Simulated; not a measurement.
# Li4Ca2, a composed functional: a self-consistent calculation at fixed positions

Program: an electronic-structure code (development build), plane waves with its own PAW datasets. The cell matches entry 1536964 of the Crystallography Open Database, at 1.043 times its volume per atom.

## Input

Lengths are in Å, energies in eV and positions fractional. Keys for the starting density, mixing and convergence are left out.

```yaml
crystal:
  lattice:
    - [0.0, 4.490414, 4.490414]
    - [4.490414, 0.0, 4.490414]
    - [4.490414, 4.490414, 0.0]
  atoms:
    - { symbol: Li, position: [0.625, 0.625, 0.625] }
    - { symbol: Li, position: [0.125, 0.625, 0.625] }
    - { symbol: Li, position: [0.625, 0.625, 0.125] }
    - { symbol: Li, position: [0.625, 0.125, 0.625] }
    - { symbol: Ca, position: [0.0, 0.0, 0.0] }
    - { symbol: Ca, position: [0.25, 0.25, 0.25] }
kpoints:
  mp_grid: { grid: [2, 2, 2], shift: [0, 0, 0] }
magnetization:
  spin_polarized: false
scf:
  occupations: { method: fermi_dirac }
hamiltonian:
  pseudopotentials: { kind: paw }
  xc: { exchange: pbe, correlation: pbe, exx: { coeff: 0.202 } }
basis:
  ecutwfc: 420
```

## Result

The hybrid ran on the mesh above. Its free energy and density were then corrected to a 4×4×4 mesh, by adding the change that a PBE run showed between the two meshes.

- Free energy: -4454.1359 eV per cell, -742.3560 eV per atom (its zero depends on the PAW datasets)
- Valence electrons: 32
- k-points at the start of the run: 3
- Spin: not polarised

Electrons near each atom are the smooth valence density's integral over a sphere (radii in Å: Li 1.40, Ca 1.40). The spheres may overlap, only waves up to 11 Å⁻¹ are summed, and the values aren't ionic charges.

| Atom | Electrons |
|---|---|
| Li 1 | 2.44 |
| Li 2 | 2.44 |
| Li 3 | 2.44 |
| Li 4 | 2.44 |
| Ca 5 | 8.26 |
| Ca 6 | 8.26 |

Long-wave Fourier components of the smooth valence density, as its integral over the cell times exp(-iG·r), in electrons:

| h k l | d, Å | Re | Im |
|---|---|---|---|
| 0 0 1 | 5.185 | 4.33 | -4.33 |
| 0 1 0 | 5.185 | 4.33 | -4.33 |
| 1 0 0 | 5.185 | 4.33 | -4.33 |
| 1 1 1 | 5.185 | 4.33 | 4.33 |
| 0 1 -1 | 3.175 | 11.5 | 0.00 |
| 1 0 -1 | 3.175 | 11.5 | 0.00 |
| 1 1 2 | 3.175 | 11.5 | 0.00 |
| 1 -1 0 | 3.175 | 11.5 | 0.00 |
| 1 2 1 | 3.175 | 11.5 | 0.00 |
| 2 1 1 | 3.175 | 11.5 | 0.00 |
| 0 1 2 | 2.708 | 7.51 | 7.51 |
| 0 2 1 | 2.708 | 7.51 | 7.51 |
| 1 0 2 | 2.708 | 7.51 | 7.51 |
| 1 1 -1 | 2.708 | 7.51 | -7.51 |

This state isn't known to be the ground state.
